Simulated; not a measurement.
# SeBi2O2, a composed functional: a self-consistent calculation at fixed positions

Program: an electronic-structure code (development build), plane waves with its own PAW datasets. The cell is strained, with displaced atoms. It was generated, and needn't be a real material.

## Input

Lengths are in Å, energies in eV and positions fractional. Keys for the starting density, mixing and convergence are left out.

```yaml
crystal:
  lattice:
    - [0.054824, 3.832271, -0.022232]
    - [3.897943, 0.054824, 0.022984]
    - [1.940313, 1.978438, -6.145286]
  atoms:
    - { symbol: Se, position: [0.947583, 0.973857, 0.023936] }
    - { symbol: Bi, position: [0.35217, 0.406607, 0.265367] }
    - { symbol: Bi, position: [0.695021, 0.683979, 0.680886] }
    - { symbol: O, position: [0.510096, 0.019745, 0.019317] }
    - { symbol: O, position: [0.958108, 0.493441, 0.981619] }
kpoints:
  mp_grid: { grid: [3, 3, 2], shift: [0, 0, 0] }
magnetization:
  spin_polarized: false
scf:
  occupations: { method: cold, width: 0.2831 }
hamiltonian:
  pseudopotentials: { kind: paw }
  xc: { exchange: pbesol, correlation: pbesol, exx: { coeff: 0.151 } }
basis:
  ecutwfc: 420
```

## Result

The hybrid ran on the mesh above. Its free energy and density were then corrected to a 5×5×3 mesh, by adding the change that a PBEsol run showed between the two meshes.

- Free energy: -31086.7268 eV per cell, -6217.3454 eV per atom (its zero depends on the PAW datasets)
- Valence electrons: 58
- k-points at the start of the run: 10
- Spin: not polarised

Electrons near each atom are the smooth valence density's integral over a sphere (radii in Å: Se 1.40, Bi 1.40, O 0.95). The spheres may overlap, only waves up to 11 Å⁻¹ are summed, and the values aren't ionic charges.

| Atom | Electrons |
|---|---|
| Se 1 | 16.10 |
| Bi 2 | 12.65 |
| Bi 3 | 12.61 |
| O 4 | 5.85 |
| O 5 | 5.72 |

Long-wave Fourier components of the smooth valence density, as the integral over the cell of the density times exp(-iG·r), in electrons:

| h k l | d, Å | Re | Im |
|---|---|---|---|
| 0 0 1 | 6.145 | 18.7 | -3.22 |
| 0 1 0 | 3.727 | 0.19 | 4.63 |
| 0 1 1 | 3.701 | 1.33 | -0.54 |
| 1 0 1 | 3.670 | -2.03 | 4.45 |
| 1 0 0 | 3.645 | 2.48 | 6.69 |
| 0 0 2 | 3.072 | 5.95 | -7.80 |
| 0 1 -1 | 2.841 | 21.8 | -2.38 |
| 1 0 2 | 2.815 | 22.2 | 5.86 |
| 0 1 2 | 2.807 | 23.7 | -3.32 |
| 1 0 -1 | 2.782 | 22.2 | 0.69 |
| 1 1 1 | 2.772 | 15.6 | -0.73 |
| 1 -1 0 | 2.694 | 15.2 | 2.22 |
| 1 1 0 | 2.526 | -3.30 | 6.05 |
| 1 1 2 | 2.526 | 0.64 | 1.64 |

This state isn't known to be the ground state.
